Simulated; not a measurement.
# Eu4Cr2N6, PBE: a self-consistent calculation at fixed positions

Program: an electronic-structure code (development build), plane waves with its own PAW datasets. The cell is a known structure type with other elements put in, then strained and with its atoms displaced. It was generated, and needn't be a real material.

## Input

Lengths are in Å, energies in eV and positions fractional. Keys for the starting density, mixing and convergence are left out.

```yaml
crystal:
  lattice:
    - [5.734903, -0.094448, -0.042577]
    - [2.487841, 5.236126, -0.024805]
    - [2.437466, 0.936005, 6.077995]
  atoms:
    - { symbol: Eu, position: [0.309366, 0.065608, 0.832997] }
    - { symbol: Eu, position: [0.664073, 0.925272, 0.190034] }
    - { symbol: Eu, position: [0.10095, 0.697567, 0.660877] }
    - { symbol: Eu, position: [0.889281, 0.308998, 0.314923] }
    - { symbol: Cr, position: [0.341667, 0.55021, 0.18992] }
    - { symbol: Cr, position: [0.659636, 0.429334, 0.805185] }
    - { symbol: "N", position: [0.163467, 0.861579, 0.207404] }
    - { symbol: "N", position: [0.873815, 0.146869, 0.74941] }
    - { symbol: "N", position: [0.323612, 0.406508, 0.985153] }
    - { symbol: "N", position: [0.67101, 0.610041, 0.010477] }
    - { symbol: "N", position: [0.413282, 0.324473, 0.41564] }
    - { symbol: "N", position: [0.601649, 0.680924, 0.575753] }
kpoints:
  mp_grid: { grid: [4, 4, 3], shift: [0.5, 0.0, 0.0] }
magnetization:
  spin_polarized: false
scf:
  occupations: { method: fermi_dirac }
  lower_state_search: "off"
hamiltonian:
  pseudopotentials: { kind: paw }
  xc: pbe
basis:
  ecutwfc: 420
```

## Result

- Free energy: -44110.8385 eV per cell, -3675.9032 eV per atom (its zero depends on the PAW datasets)
- Energy extrapolated to zero smearing: -44109.3071 eV per cell
- Valence electrons: 126
- k-points at the start of the run: 24
- Spin: not polarised

Electrons near each atom are the smooth valence density's integral over a sphere (radii in Å: Eu 1.40, Cr 1.40, N 1.02). The spheres may overlap, only waves up to 11 Å⁻¹ are summed, and the values aren't ionic charges.

| Atom | Electrons |
|---|---|
| Eu 1 | 14.81 |
| Eu 2 | 14.80 |
| Eu 3 | 14.75 |
| Eu 4 | 14.80 |
| Cr 5 | 15.45 |
| Cr 6 | 15.23 |
| N 7 | 4.96 |
| N 8 | 5.00 |
| N 9 | 4.92 |
| N 10 | 4.83 |
| N 11 | 4.85 |
| N 12 | 4.78 |

Long-wave Fourier components of the smooth valence density, as its integral over the cell times exp(-iG·r), in electrons:

| h k l | d, Å | Re | Im |
|---|---|---|---|
| 0 0 1 | 6.097 | 10.2 | -1.74 |
| 0 1 0 | 5.211 | -12.5 | -0.23 |
| 1 0 0 | 5.015 | -9.59 | -0.63 |
| 1 0 1 | 4.541 | -7.42 | 0.09 |
| 1 1 1 | 4.531 | 3.68 | -0.69 |
| 1 1 0 | 4.479 | 12.5 | -2.18 |
| 0 1 1 | 4.309 | 3.47 | -0.72 |
| 0 1 -1 | 3.686 | 2.71 | -1.81 |
| 1 0 -1 | 3.434 | -19.0 | -4.90 |
| 1 1 2 | 3.141 | 11.5 | 0.12 |
| 1 -1 0 | 3.111 | -2.64 | -0.76 |
| 1 1 -1 | 3.090 | -10.8 | -4.45 |
| 0 0 2 | 3.049 | -33.0 | -1.80 |
| 1 0 2 | 3.001 | -9.66 | -5.55 |

This state isn't known to be the ground state.
